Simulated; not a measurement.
# O6WBa2Os, a composed functional: a self-consistent calculation at fixed positions

Program: an electronic-structure code (development build), plane waves with its own PAW datasets. The cell is a known structure type with other elements put in, then strained and with its atoms displaced. It was generated, and needn't be a real material.

## Input

Lengths are in Å, energies in eV and positions fractional. Keys for the starting density, mixing and convergence are left out.

```yaml
crystal:
  lattice:
    - [0.042384, 4.060106, 4.157679]
    - [4.158561, -0.044392, 4.244455]
    - [4.143654, 4.131975, -0.029485]
  atoms:
    - { symbol: O, position: [0.751312, 0.224159, 0.234352] }
    - { symbol: O, position: [0.255458, 0.741586, 0.226411] }
    - { symbol: O, position: [0.257571, 0.776198, 0.774919] }
    - { symbol: O, position: [0.767951, 0.249129, 0.761897] }
    - { symbol: O, position: [0.198384, 0.263943, 0.785084] }
    - { symbol: O, position: [0.736771, 0.801218, 0.203709] }
    - { symbol: W, position: [0.016986, 0.96461, 0.014225] }
    - { symbol: Ba, position: [0.210536, 0.262744, 0.273987] }
    - { symbol: Ba, position: [0.731714, 0.745969, 0.792942] }
    - { symbol: Os, position: [0.515779, 0.497191, 0.501251] }
kpoints:
  mp_grid: { grid: [4, 4, 4], shift: [0.5, 0.0, 0.0] }
magnetization:
  spin_polarized: false
scf:
  occupations: { method: fermi_dirac }
  lower_state_search: "off"
hamiltonian:
  pseudopotentials: { kind: paw }
  xc: { exchange: b88, correlation: vwn5 }
basis:
  ecutwfc: 420
```

## Result

- Free energy: -37561.7928 eV per cell, -3756.1793 eV per atom (its zero depends on the PAW datasets)
- Energy extrapolated to zero smearing: -37561.7840 eV per cell
- Valence electrons: 86
- k-points at the start of the run: 32
- Spin: not polarised

Electrons near each atom are the smooth valence density's integral over a sphere (radii in Å: O 0.95, W 1.40, Ba 1.40, Os 1.40). The spheres may overlap, only waves up to 11 Å⁻¹ are summed, and the values aren't ionic charges.

| Atom | Electrons |
|---|---|
| O 1 | 5.72 |
| O 2 | 5.80 |
| O 3 | 5.86 |
| O 4 | 5.73 |
| O 5 | 5.69 |
| O 6 | 5.78 |
| W 7 | 13.56 |
| Ba 8 | 7.41 |
| Ba 9 | 7.43 |
| Os 10 | 14.58 |

Long-wave Fourier components of the smooth valence density, as its integral over the cell times exp(-iG·r), in electrons:

| h k l | d, Å | Re | Im |
|---|---|---|---|
| 0 1 0 | 4.851 | -0.36 | 1.61 |
| 0 0 1 | 4.830 | 3.86 | -0.81 |
| 1 1 1 | 4.784 | 1.95 | 1.16 |
| 1 0 0 | 4.720 | 0.13 | 0.64 |
| 1 1 0 | 4.214 | 20.8 | -2.34 |
| 0 1 1 | 4.130 | 21.0 | 3.15 |
| 1 0 1 | 4.117 | 20.1 | -0.49 |
| 0 1 -1 | 2.987 | 14.3 | 6.00 |
| 1 2 1 | 2.970 | 14.6 | 2.72 |
| 1 0 -1 | 2.929 | 13.6 | -0.83 |
| 1 1 2 | 2.926 | 14.1 | -1.98 |
| 1 -1 0 | 2.905 | 12.0 | 2.75 |
| 2 1 1 | 2.905 | 12.9 | -3.52 |
| 1 2 0 | 2.559 | -2.57 | 3.08 |

This state isn't known to be the ground state.
